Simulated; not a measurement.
# Ni2Ti2O4, r2SCAN: a self-consistent calculation at fixed positions

Program: an electronic-structure code (development build), plane waves with its own PAW datasets. The cell is a known structure type with other elements put in, at an estimated volume. It was generated, and needn't be a real material.

## Input

Lengths are in Å, energies in eV and positions fractional. Keys for the starting density, mixing and convergence are left out.

```yaml
crystal:
  lattice:
    - [2.75839321, 0.0, 0.0]
    - [-1.37919661, 2.38884326, 0.0]
    - [0.0, 0.0, 11.03034436]
  atoms:
    - { symbol: Ni, position: [0.3333, 0.6667, 0.25] }
    - { symbol: Ni, position: [0.6666, 0.3333, 0.75] }
    - { symbol: Ti, position: [0.0, 0.0, 0.0] }
    - { symbol: Ti, position: [0.0, 0.0, 0.5] }
    - { symbol: O, position: [0.3333, 0.6667, 0.0843] }
    - { symbol: O, position: [0.6666, 0.3333, 0.5843] }
    - { symbol: O, position: [0.3333, 0.6667, 0.4157] }
    - { symbol: O, position: [0.6667, 0.3334, 0.9157] }
kpoints:
  mp_grid: { grid: [7, 7, 2], shift: [0.0, 0.0, 0.0] }
magnetization:
  spin_polarized: true
scf:
  occupations: { method: fermi_dirac }
hamiltonian:
  pseudopotentials: { kind: paw }
  xc: r2scan
basis:
  ecutwfc: 500
```

## Result

- Free energy: -18977.3551 eV per cell, -2372.1694 eV per atom (its zero depends on the PAW datasets)
- Energy extrapolated to zero smearing: -18977.2885 eV per cell
- Valence electrons: 84
- k-points at the start of the run: 50
- Spin: collinear
- Total spin moment of the cell: about 0.3 μB

Electrons near each atom are the smooth valence density's integral over a sphere (radii in Å: Ni 1.38, Ti 1.40, O 0.95). The spheres may overlap, only waves up to 11 Å⁻¹ are summed, and the values aren't ionic charges. The spin moments are the program's own, from other spheres that don't overlap.

| Atom | Electrons | Spin moment, μB |
|---|---|---|
| Ni 1 | 18.10 | 0.51 |
| Ni 2 | 18.10 | 0.51 |
| Ti 3 | 13.56 | -0.17 |
| Ti 4 | 13.56 | -0.17 |
| O 5 | 6.05 | -0.01 |
| O 6 | 6.05 | -0.01 |
| O 7 | 6.05 | -0.01 |
| O 8 | 6.05 | -0.01 |

Long-wave Fourier components of the smooth valence density, as its integral over the cell times exp(-iG·r), in electrons:

| h k l | d, Å | Re | Im |
|---|---|---|---|
| 0 0 2 | 5.515 | -2.06 | 0.00 |
| 0 0 4 | 2.758 | 31.3 | 0.00 |
| 0 1 0 | 2.389 | -7.61 | 0.00 |
| 1 -1 0 | 2.389 | -7.61 | -0.01 |
| 1 0 0 | 2.389 | -7.61 | 0.00 |
| 0 1 1 | 2.335 | 26.8 | 0.00 |
| 0 1 -1 | 2.335 | -26.8 | 0.00 |
| 1 -1 1 | 2.335 | 26.8 | 0.01 |
| 1 -1 -1 | 2.335 | -26.8 | -0.01 |
| 1 0 1 | 2.335 | -26.8 | -0.01 |
| 1 0 -1 | 2.335 | 26.8 | 0.01 |
| 0 1 2 | 2.192 | 18.7 | 0.00 |
| 0 1 -2 | 2.192 | 18.7 | 0.00 |
| 1 -1 2 | 2.192 | 18.7 | 0.00 |

This state isn't known to be the ground state.
